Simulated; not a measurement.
# LaCuGa3, r2SCANh: a self-consistent calculation at fixed positions

Program: an electronic-structure code (development build), plane waves with its own PAW datasets. The cell is a known structure type with other elements put in, then strained and with its atoms displaced. It was generated, and needn't be a real material.

## Input

Lengths are in Å, energies in eV and positions fractional. Keys for the starting density, mixing and convergence are left out.

```yaml
crystal:
  lattice:
    - [0.079019, 4.086931, -0.075325]
    - [4.215517, 0.079019, -0.092698]
    - [2.265787, 2.179283, -5.28089]
  atoms:
    - { symbol: La, position: [0.11358, 0.103779, 0.770631] }
    - { symbol: Cu, position: [0.504597, 0.501181, 0.976862], spin: 1.0 }
    - { symbol: Ga, position: [0.856574, 0.372106, 0.253416] }
    - { symbol: Ga, position: [0.362402, 0.859896, 0.277087] }
    - { symbol: Ga, position: [0.74818, 0.735248, 0.526035] }
kpoints:
  mp_grid: { grid: [3, 3, 2], shift: [0, 0, 0] }
magnetization:
  spin_polarized: true
scf:
  occupations: { method: gaussian, width: 0.152 }
hamiltonian:
  pseudopotentials: { kind: paw }
  xc: r2scanh
basis:
  ecutwfc: 500
```

## Result

The hybrid ran on the mesh above. Its free energy and density were then corrected to a 5×5×4 mesh, by adding the change that an r2SCAN run showed between the two meshes.

- Free energy: -24266.9219 eV per cell, -4853.3844 eV per atom (its zero depends on the PAW datasets)
- Valence electrons: 69
- k-points at the start of the run: 10
- Spin: collinear
- Total spin moment of the cell: about -0.4 μB

Electrons near each atom are the smooth valence density's integral over a sphere (radii in Å: La 1.40, Cu 1.40, Ga 1.40). The spheres may overlap, only waves up to 11 Å⁻¹ are summed, and the values aren't ionic charges. The spin moments are the program's own, from other spheres that don't overlap.

| Atom | Electrons | Spin moment, μB |
|---|---|---|
| La 1 | 8.24 | -0.08 |
| Cu 2 | 18.84 | -0.04 |
| Ga 3 | 12.27 | -0.03 |
| Ga 4 | 12.30 | -0.03 |
| Ga 5 | 12.51 | -0.01 |

Long-wave Fourier components of the smooth valence density, as its integral over the cell times exp(-iG·r), in electrons:

| h k l | d, Å | Re | Im |
|---|---|---|---|
| 0 0 1 | 5.191 | 4.77 | -10.6 |
| 0 1 1 | 3.962 | -13.2 | -8.97 |
| 1 0 1 | 3.846 | -12.0 | -6.93 |
| 0 1 0 | 3.843 | -13.1 | 7.45 |
| 1 0 0 | 3.754 | -12.2 | 7.28 |
| 1 1 1 | 2.986 | 9.27 | 0.27 |
| 1 -1 0 | 2.878 | 8.98 | -1.98 |
| 0 1 2 | 2.732 | -14.6 | 8.63 |
| 1 0 2 | 2.688 | -10.7 | 5.02 |
| 1 1 2 | 2.655 | 5.79 | 25.3 |
| 0 1 -1 | 2.618 | -14.0 | -10.2 |
| 0 0 2 | 2.595 | 1.93 | 5.09 |
| 1 0 -1 | 2.595 | -13.0 | -7.55 |
| 1 1 0 | 2.527 | 8.23 | -20.2 |

This state isn't known to be the ground state.
